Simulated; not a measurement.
# Re2, r2SCAN: a self-consistent calculation at fixed positions

Program: an electronic-structure code (development build), plane waves with its own PAW datasets. The cell is strained, with displaced atoms. It was generated, and needn't be a real material.

## Input

Lengths are in Å, energies in eV and positions fractional. Keys for the starting density, mixing and convergence are left out.

```yaml
crystal:
  lattice:
    - [-1.9181, -0.006464, 1.915097]
    - [1.919697, 0.006364, 1.916694]
    - [0.012828, 3.858744, -0.0001]
  atoms:
    - { symbol: Re, position: [0.964436, 0.940688, 0.993857] }
    - { symbol: Re, position: [0.421513, 0.557087, 0.494291] }
kpoints:
  mp_grid: { grid: [7, 7, 5], shift: [0.5, 0.0, 0.0] }
magnetization:
  spin_polarized: false
scf:
  occupations: { method: fermi_dirac }
  lower_state_search: "off"
hamiltonian:
  pseudopotentials: { kind: paw }
  xc: r2scan
basis:
  ecutwfc: 500
```

## Result

- Free energy: -21761.0859 eV per cell, -10880.5429 eV per atom (its zero depends on the PAW datasets)
- Energy extrapolated to zero smearing: -21761.0548 eV per cell
- Valence electrons: 30
- k-points at the start of the run: 123
- Spin: not polarised

Electrons near each atom are the smooth valence density's integral over a sphere (radii in Å: Re 1.40). The spheres may overlap, only waves up to 11 Å⁻¹ are summed, and the values aren't ionic charges.

| Atom | Electrons |
|---|---|
| Re 1 | 14.19 |
| Re 2 | 14.19 |

Long-wave Fourier components of the smooth valence density, as its integral over the cell times exp(-iG·r), in electrons:

| h k l | d, Å | Re | Im |
|---|---|---|---|
| 0 0 1 | 3.859 | 0.00 | 0.03 |
| 0 1 0 | 2.713 | -0.04 | 5.35 |
| 1 0 0 | 2.711 | 0.70 | -1.88 |
| 0 1 1 | 2.224 | 10.2 | 0.45 |
| 1 0 -1 | 2.223 | 10.3 | 3.41 |
| 0 1 -1 | 2.214 | 10.2 | -0.31 |
| 1 0 1 | 2.213 | 9.91 | 4.14 |
| 0 0 2 | 1.929 | 8.31 | 0.62 |
| 1 -1 0 | 1.919 | 6.83 | 2.50 |
| 1 1 0 | 1.916 | 7.56 | 2.89 |
| 1 -1 -1 | 1.723 | 0.97 | -2.99 |
| 1 1 -1 | 1.716 | -0.47 | 1.39 |
| 1 1 1 | 1.716 | -0.58 | 1.37 |
| 1 -1 1 | 1.714 | 1.17 | -2.85 |

This state isn't known to be the ground state.
